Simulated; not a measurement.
# Fe9Ge3, a composed functional: a self-consistent calculation at fixed positions

Program: an electronic-structure code (development build), plane waves with its own PAW datasets. The cell is a known structure type with other elements put in, then strained and with its atoms displaced. It was generated, and needn't be a real material.

## Input

Lengths are in Å, energies in eV and positions fractional. Keys for the starting density, mixing and convergence are left out.

```yaml
crystal:
  lattice:
    - [4.735554, 0.016191, -5.5e-05]
    - [-2.353755, 4.018833, -0.043795]
    - [-2.363191, 1.253548, 7.959269]
  atoms:
    - { symbol: Fe, position: [0.599973, 0.405572, 0.245877] }
    - { symbol: Fe, position: [0.608352, 0.946796, 0.255923] }
    - { symbol: Fe, position: [0.069429, 0.41428, 0.248297] }
    - { symbol: Fe, position: [0.387434, 0.591679, 0.746971] }
    - { symbol: Fe, position: [0.934892, 0.602363, 0.752726] }
    - { symbol: Fe, position: [0.408749, 0.056029, 0.755662] }
    - { symbol: Fe, position: [0.343876, 0.668678, 0.001899] }
    - { symbol: Fe, position: [0.656822, 0.332847, 0.994325] }
    - { symbol: Ge, position: [0.99726, 0.994653, 0.005787] }
    - { symbol: Fe, position: [0.499355, 0.497476, 0.500092] }
    - { symbol: Ge, position: [0.151252, 0.856153, 0.433948] }
    - { symbol: Ge, position: [0.854413, 0.142449, 0.573627] }
kpoints:
  mp_grid: { grid: [5, 5, 3], shift: [0.0, 0.0, 0.0] }
magnetization:
  spin_polarized: false
scf:
  occupations: { method: fermi_dirac }
  lower_state_search: "off"
hamiltonian:
  pseudopotentials: { kind: paw }
  xc: { exchange: { slater: 0.42, pbe: 0.58 }, correlation: vwn5 }
basis:
  ecutwfc: 420
```

## Result

- Free energy: -53085.0163 eV per cell, -4423.7514 eV per atom (its zero depends on the PAW datasets)
- Energy extrapolated to zero smearing: -53084.5630 eV per cell
- Valence electrons: 186
- k-points at the start of the run: 38
- Spin: not polarised

Electrons near each atom are the smooth valence density's integral over a sphere (radii in Å: Fe 1.40, Ge 1.40). The spheres may overlap, only waves up to 11 Å⁻¹ are summed, and the values aren't ionic charges.

| Atom | Electrons |
|---|---|
| Fe 1 | 16.29 |
| Fe 2 | 16.30 |
| Fe 3 | 16.23 |
| Fe 4 | 16.35 |
| Fe 5 | 16.29 |
| Fe 6 | 16.35 |
| Fe 7 | 16.11 |
| Fe 8 | 16.10 |
| Ge 9 | 12.80 |
| Fe 10 | 15.97 |
| Ge 11 | 12.93 |
| Ge 12 | 12.94 |

Long-wave Fourier components of the smooth valence density, as its integral over the cell times exp(-iG·r), in electrons:

| h k l | d, Å | Re | Im |
|---|---|---|---|
| 0 0 1 | 7.973 | 5.03 | 0.46 |
| 1 0 0 | 4.029 | -21.3 | -0.07 |
| 1 -1 -1 | 4.005 | -19.3 | -0.04 |
| 0 0 2 | 3.986 | -14.1 | 0.03 |
| 0 1 0 | 3.984 | -20.1 | 1.02 |
| 1 0 -1 | 3.886 | -14.7 | 0.69 |
| 1 -1 0 | 3.865 | -13.7 | 0.14 |
| 0 1 1 | 3.792 | -13.7 | 0.15 |
| 0 1 -1 | 3.373 | 10.0 | -0.46 |
| 1 0 1 | 3.362 | 9.98 | 0.27 |
| 1 -1 -2 | 3.348 | 10.4 | 1.27 |
| 1 0 -2 | 3.127 | -2.52 | 1.42 |
| 1 -1 1 | 3.116 | 1.30 | -2.43 |
| 0 1 2 | 3.049 | -0.07 | 1.13 |

This state isn't known to be the ground state.
